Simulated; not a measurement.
# Si4Hf4Pt4, a composed functional: a self-consistent calculation at fixed positions

Program: an electronic-structure code (development build), plane waves with its own PAW datasets. The cell matches entry 1522277 of the Crystallography Open Database, at 1.031 times its volume per atom.

## Input

Lengths are in Å, energies in eV and positions fractional. Keys for the starting density, mixing and convergence are left out.

```yaml
crystal:
  lattice:
    - [6.616241, 0.0, 0.0]
    - [0.0, 3.922868, 0.0]
    - [0.0, 0.0, 7.583066]
  atoms:
    - { symbol: Si, position: [0.7573, 0.25, 0.6223] }
    - { symbol: Si, position: [0.7427, 0.75, 0.1223] }
    - { symbol: Si, position: [0.2573, 0.25, 0.8777] }
    - { symbol: Si, position: [0.2427, 0.75, 0.3777] }
    - { symbol: Hf, position: [0.0257, 0.25, 0.1779] }
    - { symbol: Hf, position: [0.4743, 0.75, 0.6779] }
    - { symbol: Hf, position: [0.5257, 0.25, 0.3221] }
    - { symbol: Hf, position: [0.9743, 0.75, 0.8221] }
    - { symbol: Pt, position: [0.1448, 0.25, 0.5631] }
    - { symbol: Pt, position: [0.3552, 0.75, 0.0631] }
    - { symbol: Pt, position: [0.6448, 0.25, 0.9369] }
    - { symbol: Pt, position: [0.8552, 0.75, 0.4369] }
kpoints:
  mp_grid: { grid: [3, 5, 3], shift: [0.5, 0.0, 0.0] }
magnetization:
  spin_polarized: false
scf:
  occupations: { method: fermi_dirac, width: 0.0407 }
  lower_state_search: "off"
hamiltonian:
  pseudopotentials: { kind: paw }
  xc: { exchange: r2scan, correlation: pbe }
basis:
  ecutwfc: 500
```

## Result

- Free energy: -115632.8687 eV per cell, -9636.0724 eV per atom (its zero depends on the PAW datasets)
- Energy extrapolated to zero smearing: -115632.8623 eV per cell
- Valence electrons: 192
- k-points at the start of the run: 12
- Spin: not polarised

Electrons near each atom are the smooth valence density's integral over a sphere (radii in Å: Si 1.40, Hf 1.40, Pt 1.40). The spheres may overlap, only waves up to 11 Å⁻¹ are summed, and the values aren't ionic charges.

| Atom | Electrons |
|---|---|
| Si 1 | 3.87 |
| Si 2 | 3.87 |
| Si 3 | 3.87 |
| Si 4 | 3.87 |
| Hf 5 | 23.94 |
| Hf 6 | 23.94 |
| Hf 7 | 23.94 |
| Hf 8 | 23.94 |
| Pt 9 | 17.25 |
| Pt 10 | 17.25 |
| Pt 11 | 17.25 |
| Pt 12 | 17.25 |

Long-wave Fourier components of the smooth valence density, as its integral over the cell times exp(-iG·r), in electrons:

| h k l | d, Å | Re | Im |
|---|---|---|---|
| 1 0 1 | 4.985 | 4.24 | 0.00 |
| 1 0 -1 | 4.985 | 4.24 | 0.00 |
| 0 0 2 | 3.792 | -12.0 | 0.00 |
| 0 1 1 | 3.484 | -44.8 | 0.00 |
| 0 1 -1 | 3.484 | 44.8 | 0.00 |
| 2 0 0 | 3.308 | 52.7 | 0.00 |
| 1 0 2 | 3.290 | -30.2 | 0.00 |
| 1 0 -2 | 3.290 | 30.2 | 0.00 |
| 1 1 1 | 3.083 | 24.2 | 0.00 |
| 1 1 -1 | 3.083 | 24.2 | 0.00 |
| 1 -1 1 | 3.083 | -24.2 | 0.00 |
| 1 -1 -1 | 3.083 | -24.2 | 0.00 |
| 2 0 1 | 3.032 | -3.67 | 0.00 |
| 2 0 -1 | 3.032 | 3.67 | 0.00 |

This state isn't known to be the ground state.
